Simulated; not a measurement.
# CaCuO2, PBEsol with spin-orbit coupling: a self-consistent calculation at fixed positions

Program: an electronic-structure code (development build), plane waves with its own PAW datasets. The cell is strained, with displaced atoms. It was generated, and needn't be a real material.

## Input

Lengths are in Å, energies in eV and positions fractional. Keys for the starting density, mixing and convergence are left out.

```yaml
crystal:
  lattice:
    - [3.930575, 0.135607, -0.011424]
    - [0.135607, 3.820813, 0.091118]
    - [-0.009413, 0.075078, 3.09766]
  atoms:
    - { symbol: Ca, position: [0.503759, 0.500017, 0.512299] }
    - { symbol: Cu, position: [0.007653, 0.974231, 0.032139], spin: 1, spin_axis: [-0.00304, 0.02423, 0.9997] }
    - { symbol: O, position: [0.997534, 0.485399, 0.007454] }
    - { symbol: O, position: [0.503314, 0.995099, 0.998757] }
kpoints:
  mp_grid: { grid: [5, 5, 6], shift: [0.0, 0.5, 0.0] }
magnetization:
  noncollinear: true
  spin_orbit: true
scf:
  occupations: { method: gaussian, width: 0.0427 }
hamiltonian:
  pseudopotentials: { kind: paw_fr }
  xc: pbesol
basis:
  ecutwfc: 420
```

## Result

- Free energy: -9506.6848 eV per cell, -2376.6712 eV per atom (its zero depends on the PAW datasets)
- Energy extrapolated to zero smearing: -9506.6845 eV per cell
- Valence electrons: 41
- k-points at the start of the run: 150
- Spin: spinor wavefunctions, with every site's spin moment under 0.01 μB

Electrons near each atom are the smooth valence density's integral over a sphere (radii in Å: Ca 1.40, Cu 1.40, O 0.95). The spheres may overlap, only waves up to 11 Å⁻¹ are summed, and the values aren't ionic charges.

| Atom | Electrons |
|---|---|
| Ca 1 | 8.65 |
| Cu 2 | 19.21 |
| O 3 | 5.66 |
| O 4 | 5.65 |

Long-wave Fourier components of the smooth valence density, as its integral over the cell times exp(-iG·r), in electrons:

| h k l | d, Å | Re | Im |
|---|---|---|---|
| 1 0 0 | 3.923 | 9.06 | -0.42 |
| 0 1 0 | 3.811 | 8.86 | 2.24 |
| 0 0 1 | 3.095 | 17.7 | -2.66 |
| 1 1 0 | 2.835 | 10.7 | 0.96 |
| 1 -1 0 | 2.642 | 10.2 | -2.44 |
| 0 1 1 | 2.461 | 17.7 | -0.91 |
| 1 0 -1 | 2.440 | 17.4 | 2.59 |
| 1 0 1 | 2.420 | 17.1 | -3.73 |
| 0 1 -1 | 2.347 | 16.3 | 4.44 |
| 1 1 1 | 2.122 | 1.50 | -0.91 |
| 1 1 -1 | 2.060 | 1.16 | 2.94 |
| 1 -1 -1 | 2.050 | 1.70 | -0.02 |
| 1 -1 1 | 1.972 | 1.00 | -3.67 |
| 2 0 0 | 1.962 | 20.5 | -1.28 |

This state isn't known to be the ground state.
